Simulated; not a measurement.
# Ge2BaAl2Mn2Zn6, r2SCAN: a self-consistent calculation at fixed positions

Program: an electronic-structure code (development build), plane waves with its own PAW datasets. The cell is a stack of two films. It was generated, and needn't be a real material.

## Input

Lengths are in Å, energies in eV and positions fractional. Keys for the starting density, mixing and convergence are left out.

```yaml
crystal:
  lattice:
    - [4.161743, 0.086709, 0.059732]
    - [-0.086709, -4.081542, -0.014604]
    - [0.22246, 0.05439, 15.307543]
  atoms:
    - { symbol: Ge, position: [0.919507, 0.013411, 0.062475] }
    - { symbol: Ge, position: [0.425277, 0.542106, 0.293322] }
    - { symbol: Ba, position: [0.964697, 0.088511, 0.415815] }
    - { symbol: Al, position: [0.908112, 0.595541, 0.170019] }
    - { symbol: Al, position: [0.486517, 0.026212, 0.167584] }
    - { symbol: Mn, position: [0.555041, 0.701308, 0.683521] }
    - { symbol: Mn, position: [0.603808, 0.69951, 0.916195] }
    - { symbol: Zn, position: [0.020984, 0.709776, 0.567433] }
    - { symbol: Zn, position: [0.013538, 0.699517, 0.791937] }
    - { symbol: Zn, position: [0.572601, 0.237829, 0.553769] }
    - { symbol: Zn, position: [0.540278, 0.1835, 0.795081] }
    - { symbol: Zn, position: [0.015001, 0.202069, 0.676402] }
    - { symbol: Zn, position: [0.051786, 0.177482, 0.913442] }
kpoints:
  mp_grid: { grid: [4, 5, 2], shift: [0.0, 0.5, 0.0] }
magnetization:
  spin_polarized: false
scf:
  occupations: { method: fermi_dirac }
  lower_state_search: "off"
hamiltonian:
  pseudopotentials: { kind: paw }
  xc: r2scan
basis:
  ecutwfc: 500
```

## Result

- Free energy: -43406.6435 eV per cell, -3338.9726 eV per atom (its zero depends on the PAW datasets)
- Energy extrapolated to zero smearing: -43406.4427 eV per cell
- Valence electrons: 146
- k-points at the start of the run: 22
- Spin: not polarised

Electrons near each atom are the smooth valence density's integral over a sphere (radii in Å: Ge 1.40, Ba 1.40, Al 1.40, Mn 1.40, Zn 1.40). The spheres may overlap, only waves up to 11 Å⁻¹ are summed, and the values aren't ionic charges.

| Atom | Electrons |
|---|---|
| Ge 1 | 13.11 |
| Ge 2 | 12.86 |
| Ba 3 | 7.46 |
| Al 4 | 2.08 |
| Al 5 | 2.04 |
| Mn 6 | 14.27 |
| Mn 7 | 14.04 |
| Zn 8 | 11.34 |
| Zn 9 | 11.34 |
| Zn 10 | 11.27 |
| Zn 11 | 11.29 |
| Zn 12 | 11.31 |
| Zn 13 | 11.23 |

Long-wave Fourier components of the smooth valence density, as its integral over the cell times exp(-iG·r), in electrons:

| h k l | d, Å | Re | Im |
|---|---|---|---|
| 0 0 1 | 15.303 | -0.35 | 40.8 |
| 0 0 2 | 7.651 | -7.39 | -0.31 |
| 0 0 3 | 5.101 | 8.18 | 12.8 |
| 1 0 0 | 4.158 | 3.84 | 14.4 |
| 0 1 0 | 4.079 | 3.98 | 4.86 |
| 1 0 1 | 4.042 | -2.73 | 8.73 |
| 1 0 -1 | 3.983 | 15.8 | 2.67 |
| 0 1 -1 | 3.947 | 15.0 | -0.15 |
| 0 1 1 | 3.935 | 8.82 | 6.69 |
| 0 0 4 | 3.826 | -3.96 | -11.5 |
| 1 0 2 | 3.698 | 23.1 | 0.27 |
| 1 0 -2 | 3.610 | 12.3 | 18.0 |
| 0 1 -2 | 3.609 | 17.0 | 0.19 |
| 0 1 2 | 3.590 | 17.6 | -13.7 |

This state isn't known to be the ground state.
